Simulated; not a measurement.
# Os2Ga4, a composed functional: a self-consistent calculation at fixed positions

Program: an electronic-structure code (development build), plane waves with its own PAW datasets. The cell is strained, with displaced atoms. It was generated, and needn't be a real material.

## Input

Lengths are in Å, energies in eV and positions fractional. Keys for the starting density, mixing and convergence are left out.

```yaml
crystal:
  lattice:
    - [0.066175, 4.867647, 0.042761]
    - [-0.087129, -2.394369, 4.181099]
    - [3.952411, 2.491357, -0.029541]
  atoms:
    - { symbol: Os, position: [0.014675, 0.021882, 0.014486] }
    - { symbol: Os, position: [0.254219, 0.501713, 0.52608] }
    - { symbol: Ga, position: [0.670813, 0.034333, 0.668533] }
    - { symbol: Ga, position: [0.32679, 0.96291, 0.360855] }
    - { symbol: Ga, position: [0.583355, 0.50717, 0.835657] }
    - { symbol: Ga, position: [0.95097, 0.505881, 0.128197] }
kpoints:
  mp_grid: { grid: [5, 4, 5], shift: [0.5, 0.0, 0.5] }
magnetization:
  spin_polarized: false
scf:
  occupations: { method: fermi_dirac, width: 0.0232 }
  lower_state_search: "off"
hamiltonian:
  pseudopotentials: { kind: paw }
  xc: { exchange: { rpw86: 0.7, pbe: 0.3 }, correlation: pbe }
basis:
  ecutwfc: 420
```

## Result

- Free energy: -38090.6441 eV per cell, -6348.4407 eV per atom (its zero depends on the PAW datasets)
- Energy extrapolated to zero smearing: -38090.6441 eV per cell
- Valence electrons: 84
- k-points at the start of the run: 51
- Spin: not polarised

Electrons near each atom are the smooth valence density's integral over a sphere (radii in Å: Os 1.40, Ga 1.40). The spheres may overlap, only waves up to 11 Å⁻¹ are summed, and the values aren't ionic charges.

| Atom | Electrons |
|---|---|
| Os 1 | 15.17 |
| Os 2 | 15.19 |
| Ga 3 | 12.70 |
| Ga 4 | 12.67 |
| Ga 5 | 12.65 |
| Ga 6 | 12.86 |

Long-wave Fourier components of the smooth valence density, as its integral over the cell times exp(-iG·r), in electrons:

| h k l | d, Å | Re | Im |
|---|---|---|---|
| 0 1 0 | 4.201 | -0.63 | -0.48 |
| 0 0 1 | 3.917 | 0.87 | 3.33 |
| 1 0 1 | 3.751 | 3.78 | -0.13 |
| 1 -1 1 | 3.744 | 3.57 | -1.08 |
| 1 0 0 | 3.714 | 2.05 | -3.97 |
| 1 -1 0 | 3.629 | -2.67 | 3.32 |
| 0 1 -1 | 2.903 | -6.20 | 1.27 |
| 0 1 1 | 2.828 | -0.44 | -3.72 |
| 2 -1 1 | 2.433 | -0.34 | 0.10 |
| 1 1 0 | 2.341 | 1.72 | -1.20 |
| 1 1 1 | 2.330 | -4.82 | -0.39 |
| 1 -2 1 | 2.326 | 7.92 | -0.39 |
| 1 -2 0 | 2.278 | -5.91 | 0.95 |
| 1 -1 2 | 2.253 | 19.9 | 17.2 |

This state isn't known to be the ground state.
